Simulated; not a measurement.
# O, PBE: a self-consistent calculation at fixed positions

Program: an electronic-structure code (development build), plane waves with its own PAW datasets. The system is an isolated atom, molecule or cluster in a periodic box.

## Input

Lengths are in Å, energies in eV and positions fractional. Keys for the starting density, mixing and convergence are left out.

```yaml
crystal:
  lattice:
    - [9.122693, 0.0, 0.0]
    - [0.0, 9.390378, 0.0]
    - [0.0, 0.0, 9.348004]
  atoms:
    - { symbol: O, position: [0.5, 0.5, 0.5], spin: 2.0 }
kpoints:
  mp_grid: { grid: [1, 1, 1], shift: [0.0, 0.0, 0.0] }
magnetization:
  spin_polarized: true
scf:
  occupations: { method: gaussian, width: 0.0506 }
hamiltonian:
  pseudopotentials: { kind: paw }
  xc: pbe
basis:
  ecutwfc: 420
```

## Result

- Free energy: -561.8434 eV per cell, -561.8434 eV per atom (its zero depends on the PAW datasets)
- Energy extrapolated to zero smearing: -561.8434 eV per cell
- Valence electrons: 6
- k-points at the start of the run: 1 (the crystal's symmetry wasn't imposed)
- Spin: collinear
- Total spin moment of the cell: about 2.0 μB

Electrons near each atom are the smooth valence density's integral over a sphere (radii in Å: O 0.95). The spheres may overlap, only waves up to 11 Å⁻¹ are summed, and the values aren't ionic charges. The spin moments are the program's own, from other spheres that don't overlap.

| Atom | Electrons | Spin moment, μB |
|---|---|---|
| O 1 | 5.02 | 2.00 |

Long-wave Fourier components of the smooth valence density, as its integral over the cell times exp(-iG·r), in electrons:

| h k l | d, Å | Re | Im |
|---|---|---|---|
| 0 1 0 | 9.390 | -5.74 | 0.00 |
| 0 0 1 | 9.348 | -5.77 | 0.00 |
| 1 0 0 | 9.123 | -5.76 | 0.00 |
| 0 1 1 | 6.625 | 5.50 | 0.00 |
| 0 1 -1 | 6.625 | 5.57 | 0.00 |
| 1 1 0 | 6.543 | 5.49 | 0.00 |
| 1 -1 0 | 6.543 | 5.55 | 0.00 |
| 1 0 1 | 6.529 | 5.54 | 0.00 |
| 1 0 -1 | 6.529 | 5.57 | 0.00 |
| 1 1 1 | 5.361 | -5.25 | 0.00 |
| 1 1 -1 | 5.361 | -5.34 | 0.00 |
| 1 -1 1 | 5.361 | -5.37 | 0.00 |
| 1 -1 -1 | 5.361 | -5.33 | 0.00 |
| 0 2 0 | 4.695 | 5.06 | 0.00 |

This state isn't known to be the ground state.
